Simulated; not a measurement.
# O4S4La4Cu4, PBE +U: a self-consistent calculation at fixed positions

Program: an electronic-structure code (development build), plane waves with its own PAW datasets. The cell is strained, with displaced atoms. It was generated, and needn't be a real material.

## Input

Lengths are in Å, energies in eV and positions fractional. Keys for the starting density, mixing and convergence are left out.

```yaml
crystal:
  lattice:
    - [7.71847, 0.193452, -0.069211]
    - [0.096726, 4.203493, 0.013646]
    - [3.785478, 0.12581, 8.476064]
  atoms:
    - { symbol: O, position: [0.117791, 0.741869, 0.998773] }
    - { symbol: O, position: [0.632964, 0.763314, 0.998645] }
    - { symbol: O, position: [0.387486, 0.263308, 0.991569] }
    - { symbol: O, position: [0.865282, 0.257706, 0.012082] }
    - { symbol: S, position: [0.288889, 0.232359, 0.658778] }
    - { symbol: S, position: [0.795069, 0.229748, 0.667391] }
    - { symbol: S, position: [0.201383, 0.742457, 0.336344] }
    - { symbol: S, position: [0.687747, 0.74694, 0.352743] }
    - { symbol: La, position: [0.059196, 0.240404, 0.142919] }
    - { symbol: La, position: [0.550391, 0.25818, 0.149585] }
    - { symbol: La, position: [0.451716, 0.757013, 0.850439] }
    - { symbol: La, position: [0.961691, 0.721187, 0.838427] }
    - { symbol: Cu, position: [0.368603, 0.753035, 0.506476] }
    - { symbol: Cu, position: [0.874673, 0.764699, 0.493837] }
    - { symbol: Cu, position: [0.118702, 0.242059, 0.506907] }
    - { symbol: Cu, position: [0.631503, 0.243988, 0.496217] }
kpoints:
  mp_grid: { grid: [3, 4, 2], shift: [0.0, 0.5, 0.0] }
magnetization:
  spin_polarized: true
scf:
  occupations: { method: cold, width: 0.0955 }
hamiltonian:
  pseudopotentials: { kind: paw }
  xc: pbe
  hubbard:
    projectors: all-electron-ortho-atomic
    sites:
      - { species: Cu, l: d, u_eff: 4.35 }
      - { species: O, l: p, u_eff: 3.89 }
basis:
  ecutwfc: 420
```

## Result

- Free energy: -57392.5468 eV per cell, -3587.0342 eV per atom (its zero depends on the PAW datasets)
- Energy extrapolated to zero smearing: -57392.5468 eV per cell
- Valence electrons: 168
- k-points at the start of the run: 12
- Spin: collinear, with every site's spin moment under 0.01 μB

Electrons near each atom are the smooth valence density's integral over a sphere (radii in Å: O 0.95, S 1.32, La 1.40, Cu 1.40). The spheres may overlap, only waves up to 11 Å⁻¹ are summed, and the values aren't ionic charges.

| Atom | Electrons |
|---|---|
| O 1 | 5.77 |
| O 2 | 5.75 |
| O 3 | 5.77 |
| O 4 | 5.76 |
| S 5 | 5.45 |
| S 6 | 5.41 |
| S 7 | 5.41 |
| S 8 | 5.45 |
| La 9 | 8.25 |
| La 10 | 8.27 |
| La 11 | 8.23 |
| La 12 | 8.21 |
| Cu 13 | 18.66 |
| Cu 14 | 18.63 |
| Cu 15 | 18.65 |
| Cu 16 | 18.60 |

Long-wave Fourier components of the smooth valence density, as the integral over the cell of the density times exp(-iG·r), in electrons:

| h k l | d, Å | Re | Im |
|---|---|---|---|
| 0 0 1 | 8.509 | -39.3 | 1.27 |
| 1 0 0 | 7.071 | 1.10 | 0.37 |
| 1 0 1 | 6.977 | 0.32 | 0.18 |
| 1 0 -1 | 4.609 | -3.38 | -0.68 |
| 1 0 2 | 4.531 | -2.38 | 0.15 |
| 0 0 2 | 4.255 | 72.4 | -1.00 |
| 0 1 0 | 4.200 | 2.64 | -0.08 |
| 2 0 1 | 3.856 | 1.52 | -0.04 |
| 0 1 1 | 3.777 | -9.98 | -0.56 |
| 0 1 -1 | 3.755 | 1.25 | -1.07 |
| 1 1 0 | 3.678 | 1.75 | 1.00 |
| 1 1 1 | 3.675 | -1.06 | -0.76 |
| 1 -1 0 | 3.547 | -1.55 | 0.91 |
| 2 0 0 | 3.536 | 4.45 | -2.16 |

This state isn't known to be the ground state.
